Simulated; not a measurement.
# MnS4Cu2Zn, r2SCANh: a self-consistent calculation at fixed positions

Program: an electronic-structure code (development build), plane waves with its own PAW datasets. The cell is a known structure type with other elements put in, then strained and with its atoms displaced. It was generated, and needn't be a real material.

## Input

Lengths are in Å, energies in eV and positions fractional. Keys for the starting density, mixing and convergence are left out.

```yaml
crystal:
  lattice:
    - [-0.013808, 5.354733, -0.002765]
    - [5.360701, -0.013808, -0.011998]
    - [2.685403, 2.673219, -5.351868]
  atoms:
    - { symbol: Mn, position: [0.498267, 0.506254, 0.994546] }
    - { symbol: S, position: [0.61812, 0.631998, 0.259976] }
    - { symbol: S, position: [0.395855, 0.883726, 0.728112] }
    - { symbol: S, position: [0.089748, 0.105384, 0.277283] }
    - { symbol: S, position: [0.897291, 0.387495, 0.728864] }
    - { symbol: Cu, position: [0.755302, 0.268839, 0.494415] }
    - { symbol: Cu, position: [0.242401, 0.750074, 0.491904] }
    - { symbol: Zn, position: [0.992101, 0.010733, 0.007567] }
kpoints:
  mp_grid: { grid: [2, 2, 2], shift: [0, 0, 0] }
magnetization:
  spin_polarized: false
scf:
  occupations: { method: gaussian, width: 0.1202 }
hamiltonian:
  pseudopotentials: { kind: paw }
  xc: r2scanh
basis:
  ecutwfc: 500
```

## Result

The hybrid ran on the mesh above. Its free energy and density were then corrected to a 4×4×4 mesh, by adding the change that an r2SCAN run showed between the two meshes.

- Free energy: -24113.6506 eV per cell, -3014.2063 eV per atom (its zero depends on the PAW datasets)
- Valence electrons: 89
- k-points at the start of the run: 8
- Spin: not polarised

Electrons near each atom are the smooth valence density's integral over a sphere (radii in Å: Mn 1.40, S 1.32, Cu 1.40, Zn 1.40). The spheres may overlap, only waves up to 11 Å⁻¹ are summed, and the values aren't ionic charges.

| Atom | Electrons |
|---|---|
| Mn 1 | 14.23 |
| S 2 | 5.44 |
| S 3 | 5.39 |
| S 4 | 5.47 |
| S 5 | 5.47 |
| Cu 6 | 18.86 |
| Cu 7 | 18.90 |
| Zn 8 | 11.46 |

Long-wave Fourier components of the smooth valence density, as its integral over the cell times exp(-iG·r), in electrons:

| h k l | d, Å | Re | Im |
|---|---|---|---|
| 0 0 1 | 5.344 | -13.3 | -1.54 |
| 0 1 1 | 4.800 | -0.23 | -1.43 |
| 1 0 1 | 4.790 | -3.87 | -0.81 |
| 1 0 0 | 4.785 | -0.62 | 0.96 |
| 0 1 0 | 4.783 | -4.05 | 0.55 |
| 1 -1 0 | 3.798 | -10.8 | 0.75 |
| 1 1 1 | 3.779 | -10.7 | -1.14 |
| 1 -1 -1 | 3.100 | 48.4 | 13.1 |
| 1 -1 1 | 3.092 | 48.5 | -6.33 |
| 1 1 2 | 3.091 | 48.2 | 11.5 |
| 1 1 0 | 3.080 | 48.1 | -12.7 |
| 0 1 2 | 2.974 | -3.96 | -1.70 |
| 1 0 2 | 2.968 | -0.16 | -0.98 |
| 1 0 -1 | 2.965 | -3.45 | 1.47 |

This state isn't known to be the ground state.
